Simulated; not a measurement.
# Cs3GaF6, a composed functional: a self-consistent calculation at fixed positions

Program: an electronic-structure code (development build), plane waves with its own PAW datasets. The cell is strained, with displaced atoms. It was generated, and needn't be a real material.

## Input

Lengths are in Å, energies in eV and positions fractional. Keys for the starting density, mixing and convergence are left out.

```yaml
crystal:
  lattice:
    - [-5.4e-05, 4.811121, 4.810372]
    - [4.810993, 0.000161, 4.810157]
    - [4.811043, 4.810956, 0.00011]
  atoms:
    - { symbol: Cs, position: [0.775902, 0.762417, 0.696294] }
    - { symbol: Cs, position: [0.277114, 0.249708, 0.228322] }
    - { symbol: Cs, position: [0.010843, 0.996043, 0.989803] }
    - { symbol: Ga, position: [0.482516, 0.487363, 0.516975] }
    - { symbol: F, position: [0.279149, 0.722003, 0.705456] }
    - { symbol: F, position: [0.682162, 0.286743, 0.731982] }
    - { symbol: F, position: [0.707779, 0.28424, 0.267338] }
    - { symbol: F, position: [0.326223, 0.710396, 0.280552] }
    - { symbol: F, position: [0.696836, 0.686, 0.312174] }
    - { symbol: F, position: [0.284972, 0.312434, 0.722413] }
kpoints:
  mp_grid: { grid: [3, 3, 3], shift: [0.0, 0.0, 0.0] }
magnetization:
  spin_polarized: false
scf:
  occupations: { method: fermi_dirac }
  lower_state_search: "off"
hamiltonian:
  pseudopotentials: { kind: paw }
  xc:
    exchange: { pbe: { weight: 1.0, kappa: 0.487, mu: 0.2483 } }
    correlation: lda
basis:
  ecutwfc: 420
```

## Result

- Free energy: -25981.1821 eV per cell, -2598.1182 eV per atom (its zero depends on the PAW datasets)
- Energy extrapolated to zero smearing: -25981.1821 eV per cell
- Valence electrons: 82
- k-points at the start of the run: 14
- Spin: not polarised

Electrons near each atom are the smooth valence density's integral over a sphere (radii in Å: Cs 1.40, Ga 1.40, F 0.96). The spheres may overlap, only waves up to 11 Å⁻¹ are summed, and the values aren't ionic charges.

| Atom | Electrons |
|---|---|
| Cs 1 | 6.67 |
| Cs 2 | 6.67 |
| Cs 3 | 6.73 |
| Ga 4 | 12.71 |
| F 5 | 6.70 |
| F 6 | 6.70 |
| F 7 | 6.67 |
| F 8 | 6.71 |
| F 9 | 6.69 |
| F 10 | 6.74 |

Long-wave Fourier components of the smooth valence density, as its integral over the cell times exp(-iG·r), in electrons:

| h k l | d, Å | Re | Im |
|---|---|---|---|
| 1 0 0 | 5.555 | -17.3 | -1.74 |
| 1 1 1 | 5.555 | -16.1 | -0.43 |
| 0 0 1 | 5.555 | -14.3 | 1.47 |
| 0 1 0 | 5.555 | -15.2 | -0.70 |
| 0 1 1 | 4.811 | 19.1 | -4.53 |
| 1 0 1 | 4.811 | 20.5 | 0.91 |
| 1 1 0 | 4.810 | 20.9 | 3.42 |
| 1 -1 0 | 3.402 | 12.5 | -0.76 |
| 1 1 2 | 3.402 | 10.8 | -0.89 |
| 2 1 1 | 3.402 | 14.8 | 2.91 |
| 1 0 -1 | 3.402 | 10.4 | -2.45 |
| 1 2 1 | 3.402 | 13.0 | 0.45 |
| 0 1 -1 | 3.401 | 11.9 | -3.25 |
| 1 -1 -1 | 2.901 | -7.23 | -1.99 |

This state isn't known to be the ground state.
